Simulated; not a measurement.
# Bi8Ti4, r2SCAN +U: a self-consistent calculation at fixed positions

Program: an electronic-structure code (development build), plane waves with its own PAW datasets. The cell matches entry 2241797 of the Crystallography Open Database, at 1.018 times its volume per atom.

## Input

Lengths are in Å, energies in eV and positions fractional. Keys for the starting density, mixing and convergence are left out.

```yaml
crystal:
  lattice:
    - [0.0, 5.18856864, 9.80217215]
    - [2.89992474, 0.0, 9.80217215]
    - [2.89992474, 5.18856864, 0.0]
  atoms:
    - { symbol: Bi, position: [0.04615, 0.04615, 0.20385] }
    - { symbol: Bi, position: [0.20385, 0.20385, 0.04615] }
    - { symbol: Bi, position: [0.95385, 0.95385, 0.79615] }
    - { symbol: Bi, position: [0.79615, 0.79615, 0.95385] }
    - { symbol: Bi, position: [0.4571, 0.7929, 0.4571] }
    - { symbol: Bi, position: [0.7929, 0.4571, 0.7929] }
    - { symbol: Bi, position: [0.5429, 0.2071, 0.5429] }
    - { symbol: Bi, position: [0.2071, 0.5429, 0.2071] }
    - { symbol: Ti, position: [0.49898, 0.49898, 0.75102] }
    - { symbol: Ti, position: [0.75102, 0.75102, 0.49898] }
    - { symbol: Ti, position: [0.50102, 0.50102, 0.24898] }
    - { symbol: Ti, position: [0.24898, 0.24898, 0.50102] }
kpoints:
  mp_grid: { grid: [4, 4, 4], shift: [0.5, 0.5, 0.0] }
magnetization:
  spin_polarized: false
scf:
  occupations: { method: fermi_dirac }
  lower_state_search: "off"
hamiltonian:
  pseudopotentials: { kind: paw }
  xc: r2scan
  hubbard:
    projectors: all-electron-ortho-atomic
    sites: [{ species: Ti, l: d, u_eff: 5.19 }]
basis:
  ecutwfc: 500
```

## Result

- Free energy: -109288.7333 eV per cell, -9107.3944 eV per atom (its zero depends on the PAW datasets)
- Energy extrapolated to zero smearing: -109288.6169 eV per cell
- Valence electrons: 168
- k-points at the start of the run: 15
- Spin: not polarised

Electrons near each atom are the smooth valence density's integral over a sphere (radii in Å: Bi 1.40, Ti 1.40). The spheres may overlap, only waves up to 11 Å⁻¹ are summed, and the values aren't ionic charges.

| Atom | Electrons |
|---|---|
| Bi 1 | 12.92 |
| Bi 2 | 12.92 |
| Bi 3 | 12.92 |
| Bi 4 | 12.92 |
| Bi 5 | 12.96 |
| Bi 6 | 12.96 |
| Bi 7 | 12.96 |
| Bi 8 | 12.96 |
| Ti 9 | 10.69 |
| Ti 10 | 10.69 |
| Ti 11 | 10.69 |
| Ti 12 | 10.69 |

Eigenvalues of the Hubbard occupation matrices (for one spin):

- Ti 9 3d: 0.11 0.14 0.16 0.23 0.76
- Ti 10 3d: 0.11 0.14 0.16 0.23 0.76
- Ti 11 3d: 0.11 0.14 0.16 0.23 0.76
- Ti 12 3d: 0.11 0.14 0.16 0.23 0.76

Long-wave Fourier components of the smooth valence density, as the integral over the cell of the density times exp(-iG·r), in electrons:

| h k l | d, Å | Re | Im |
|---|---|---|---|
| 0 0 1 | 4.902 | -6.58 | 0.00 |
| 0 1 0 | 4.902 | -6.58 | 0.00 |
| 1 0 0 | 4.902 | -6.58 | 0.00 |
| 1 1 1 | 4.902 | 6.58 | 0.00 |
| 2 2 0 | 4.901 | 11.0 | 0.00 |
| 0 1 -1 | 4.586 | 1.07 | 0.00 |
| 2 1 1 | 4.586 | -1.07 | 0.00 |
| 1 1 -1 | 4.002 | 6.11 | 0.00 |
| 1 2 0 | 4.002 | -6.11 | 0.00 |
| 2 1 0 | 4.002 | -6.11 | 0.00 |
| 2 2 1 | 4.002 | -6.11 | 0.00 |
| 3 3 1 | 3.100 | -15.2 | 0.00 |
| 2 2 -1 | 3.100 | 15.2 | 0.00 |
| 2 3 0 | 3.100 | 15.2 | 0.00 |

A later search on this cell and these settings reached a state 8.3 meV per atom lower, so the state above isn't the ground state.
